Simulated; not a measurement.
# CoSe4SnCu2S4BeAl2, r2SCAN: a self-consistent calculation at fixed positions

Program: an electronic-structure code (development build), plane waves with its own PAW datasets. The cell is a stack of two films. It was generated, and needn't be a real material.

## Input

Lengths are in Å, energies in eV and positions fractional. Keys for the starting density, mixing and convergence are left out.

```yaml
crystal:
  lattice:
    - [6.247471, 0.035596, 0.069029]
    - [-2.50662, 5.267674, 0.025394]
    - [0.119486, 0.10514, 10.640476]
  atoms:
    - { symbol: Co, position: [0.036696, 0.887153, 0.072466] }
    - { symbol: Se, position: [0.395333, 0.269053, 0.144431] }
    - { symbol: Se, position: [0.78463, 0.986642, 0.030957] }
    - { symbol: Se, position: [0.573303, 0.903771, 0.433507] }
    - { symbol: Se, position: [0.947101, 0.599236, 0.292312] }
    - { symbol: Sn, position: [0.228196, 0.501418, 0.348747] }
    - { symbol: Cu, position: [0.670284, 0.208206, 0.232226] }
    - { symbol: Cu, position: [0.883074, 0.800515, 0.480049] }
    - { symbol: S, position: [0.885346, 0.360985, 0.898316] }
    - { symbol: S, position: [0.985126, 0.513305, 0.585183] }
    - { symbol: S, position: [0.290058, 0.162982, 0.706394] }
    - { symbol: S, position: [0.5826, 0.728276, 0.792868] }
    - { symbol: Be, position: [0.868827, 0.850801, 0.653419] }
    - { symbol: Al, position: [0.167243, 0.413931, 0.761922] }
    - { symbol: Al, position: [0.462208, 0.02545, 0.869487] }
kpoints:
  mp_grid: { grid: [3, 4, 2], shift: [0.5, 0.5, 0.0] }
magnetization:
  spin_polarized: false
scf:
  occupations: { method: fermi_dirac }
  lower_state_search: "off"
hamiltonian:
  pseudopotentials: { kind: paw }
  xc: r2scan
basis:
  ecutwfc: 500
```

## Result

- Free energy: -51141.7929 eV per cell, -3409.4529 eV per atom (its zero depends on the PAW datasets)
- Energy extrapolated to zero smearing: -51141.6785 eV per cell
- Valence electrons: 165
- k-points at the start of the run: 12
- Spin: not polarised

Electrons near each atom are the smooth valence density's integral over a sphere (radii in Å: Co 1.39, Se 1.40, Sn 1.40, Cu 1.40, S 1.32, Be 1.31, Al 1.40). The spheres may overlap, only waves up to 11 Å⁻¹ are summed, and the values aren't ionic charges.

| Atom | Electrons |
|---|---|
| Co 1 | 16.76 |
| Se 2 | 15.08 |
| Se 3 | 15.44 |
| Se 4 | 15.02 |
| Se 5 | 15.48 |
| Sn 6 | 12.41 |
| Cu 7 | 18.71 |
| Cu 8 | 18.76 |
| S 9 | 5.39 |
| S 10 | 5.32 |
| S 11 | 5.50 |
| S 12 | 5.41 |
| Be 13 | 1.97 |
| Al 14 | 2.62 |
| Al 15 | 1.92 |

Long-wave Fourier components of the smooth valence density, as its integral over the cell times exp(-iG·r), in electrons:

| h k l | d, Å | Re | Im |
|---|---|---|---|
| 0 0 1 | 10.637 | -2.14 | -52.1 |
| 1 0 0 | 5.655 | 16.6 | 28.4 |
| 0 0 2 | 5.319 | 5.89 | -1.36 |
| 0 1 0 | 5.281 | 17.6 | 10.4 |
| 1 -1 0 | 5.085 | 1.48 | -8.56 |
| 1 0 1 | 5.053 | 9.26 | -3.15 |
| 1 0 -1 | 4.935 | -9.85 | -1.42 |
| 0 1 1 | 4.768 | 9.68 | -25.3 |
| 0 1 -1 | 4.693 | 25.9 | -28.3 |
| 1 -1 1 | 4.599 | -4.69 | 6.83 |
| 1 -1 -1 | 4.576 | 22.6 | -21.9 |
| 1 0 2 | 3.931 | 13.7 | 12.6 |
| 1 0 -2 | 3.820 | 25.3 | 15.6 |
| 0 1 2 | 3.785 | 14.3 | 19.0 |

This state isn't known to be the ground state.
